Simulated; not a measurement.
# C2B4Li4, PBE: a self-consistent calculation at fixed positions

Program: an electronic-structure code (development build), plane waves with its own PAW datasets. The cell is strained, with displaced atoms. It was generated, and needn't be a real material.

## Input

Lengths are in Å, energies in eV and positions fractional. Keys for the starting density, mixing and convergence are left out.

```yaml
crystal:
  lattice:
    - [4.16031, -0.001395, -0.002713]
    - [-0.001395, 4.177842, -0.000963]
    - [-0.004658, -0.001654, 7.126395]
  atoms:
    - { symbol: C, position: [0.993321, 0.503641, 0.221957] }
    - { symbol: C, position: [0.505901, 0.992442, 0.785328] }
    - { symbol: B, position: [0.247488, 0.500757, 0.055616] }
    - { symbol: B, position: [0.508779, 0.762095, 0.950287] }
    - { symbol: B, position: [0.763189, 0.508893, 0.053621] }
    - { symbol: B, position: [0.502474, 0.243796, 0.947905] }
    - { symbol: Li, position: [0.001689, 0.997011, 0.501301] }
    - { symbol: Li, position: [0.503173, 0.501575, 0.500849] }
    - { symbol: Li, position: [0.487383, 0.006264, 0.21323] }
    - { symbol: Li, position: [0.993804, 0.498683, 0.791474] }
kpoints:
  mp_grid: { grid: [4, 4, 3], shift: [0.5, 0.5, 0.5] }
magnetization:
  spin_polarized: false
scf:
  occupations: { method: fermi_dirac }
  lower_state_search: "off"
hamiltonian:
  pseudopotentials: { kind: paw }
  xc: pbe
basis:
  ecutwfc: 420
```

## Result

- Free energy: -1940.0076 eV per cell, -194.0008 eV per atom (its zero depends on the PAW datasets)
- Energy extrapolated to zero smearing: -1939.9753 eV per cell
- Valence electrons: 32
- k-points at the start of the run: 24
- Spin: not polarised

Electrons near each atom are the smooth valence density's integral over a sphere (radii in Å: C 1.06, B 1.15, Li 1.40). The spheres may overlap, only waves up to 11 Å⁻¹ are summed, and the values aren't ionic charges.

| Atom | Electrons |
|---|---|
| C 1 | 3.82 |
| C 2 | 3.86 |
| B 3 | 3.40 |
| B 4 | 3.54 |
| B 5 | 3.51 |
| B 6 | 3.43 |
| Li 7 | 2.44 |
| Li 8 | 2.38 |
| Li 9 | 2.85 |
| Li 10 | 2.87 |

Long-wave Fourier components of the smooth valence density, as its integral over the cell times exp(-iG·r), in electrons:

| h k l | d, Å | Re | Im |
|---|---|---|---|
| 0 0 1 | 7.126 | 7.51 | -0.14 |
| 0 1 0 | 4.178 | -3.73 | 0.30 |
| 1 0 0 | 4.160 | -3.74 | 0.32 |
| 0 1 -1 | 3.605 | -3.02 | -2.84 |
| 0 1 1 | 3.603 | -3.16 | 2.95 |
| 1 0 -1 | 3.595 | -2.99 | 2.92 |
| 1 0 1 | 3.591 | -3.54 | -2.67 |
| 0 0 2 | 3.563 | 0.79 | 0.18 |
| 1 -1 0 | 2.949 | -4.81 | -0.30 |
| 1 1 0 | 2.947 | -5.10 | -0.27 |
| 1 -1 -1 | 2.725 | -4.72 | -0.01 |
| 1 1 -1 | 2.724 | -5.39 | -0.07 |
| 1 -1 1 | 2.724 | -5.60 | 0.05 |
| 1 1 1 | 2.722 | -5.40 | 0.02 |

This state isn't known to be the ground state.
